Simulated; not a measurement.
# F6Rb2Co, a composed functional: a self-consistent calculation at fixed positions

Program: an electronic-structure code (development build), plane waves with its own PAW datasets. The cell is strained, with displaced atoms. It was generated, and needn't be a real material.

## Input

Lengths are in Å, energies in eV and positions fractional. Keys for the starting density, mixing and convergence are left out.

```yaml
crystal:
  lattice:
    - [-0.009845, 4.172149, 4.159068]
    - [4.170581, -0.003205, 4.152428]
    - [4.15709, 4.152018, 0.010285]
  atoms:
    - { symbol: F, position: [0.854377, 0.214924, 0.157902] }
    - { symbol: F, position: [0.206023, 0.803604, 0.19271] }
    - { symbol: F, position: [0.176923, 0.807298, 0.821882] }
    - { symbol: F, position: [0.796205, 0.183935, 0.800263] }
    - { symbol: F, position: [0.209921, 0.202952, 0.786113] }
    - { symbol: F, position: [0.792555, 0.77113, 0.196658] }
    - { symbol: Rb, position: [0.239856, 0.264626, 0.251975] }
    - { symbol: Rb, position: [0.765634, 0.75872, 0.73839] }
    - { symbol: Co, position: [0.959843, 0.003584, 0.027294] }
kpoints:
  mp_grid: { grid: [4, 4, 4], shift: [0.5, 0.0, 0.5] }
magnetization:
  spin_polarized: false
scf:
  occupations: { method: fermi_dirac, width: 0.1215 }
  lower_state_search: "off"
hamiltonian:
  pseudopotentials: { kind: paw }
  xc: { exchange: { rpw86: 0.13, rpbe: 0.87 }, correlation: pbe }
basis:
  ecutwfc: 420
```

## Result

- Free energy: -16556.0253 eV per cell, -1839.5584 eV per atom (its zero depends on the PAW datasets)
- Energy extrapolated to zero smearing: -16555.8792 eV per cell
- Valence electrons: 77
- k-points at the start of the run: 32
- Spin: not polarised

Electrons near each atom are the smooth valence density's integral over a sphere (radii in Å: F 0.96, Rb 1.40, Co 1.39). The spheres may overlap, only waves up to 11 Å⁻¹ are summed, and the values aren't ionic charges.

| Atom | Electrons |
|---|---|
| F 1 | 7.01 |
| F 2 | 6.78 |
| F 3 | 6.81 |
| F 4 | 6.84 |
| F 5 | 6.71 |
| F 6 | 6.79 |
| Rb 7 | 7.47 |
| Rb 8 | 7.48 |
| Co 9 | 21.73 |

Long-wave Fourier components of the smooth valence density, as its integral over the cell times exp(-iG·r), in electrons:

| h k l | d, Å | Re | Im |
|---|---|---|---|
| 1 0 0 | 4.819 | 28.8 | 2.72 |
| 0 1 0 | 4.809 | 25.4 | -0.10 |
| 1 1 1 | 4.804 | 23.0 | 1.01 |
| 0 0 1 | 4.788 | 27.9 | -1.70 |
| 0 1 1 | 4.169 | 18.4 | 0.32 |
| 1 0 1 | 4.164 | 17.0 | 0.96 |
| 1 1 0 | 4.151 | 15.2 | 1.81 |
| 1 -1 0 | 2.954 | 14.9 | 3.38 |
| 2 1 1 | 2.946 | 10.7 | -0.60 |
| 1 2 1 | 2.943 | 12.1 | -0.09 |
| 1 0 -1 | 2.940 | 15.6 | 5.72 |
| 1 1 2 | 2.938 | 14.0 | -0.01 |
| 0 1 -1 | 2.933 | 12.8 | -0.83 |
| 2 0 1 | 2.517 | 9.84 | 2.96 |

This state isn't known to be the ground state.
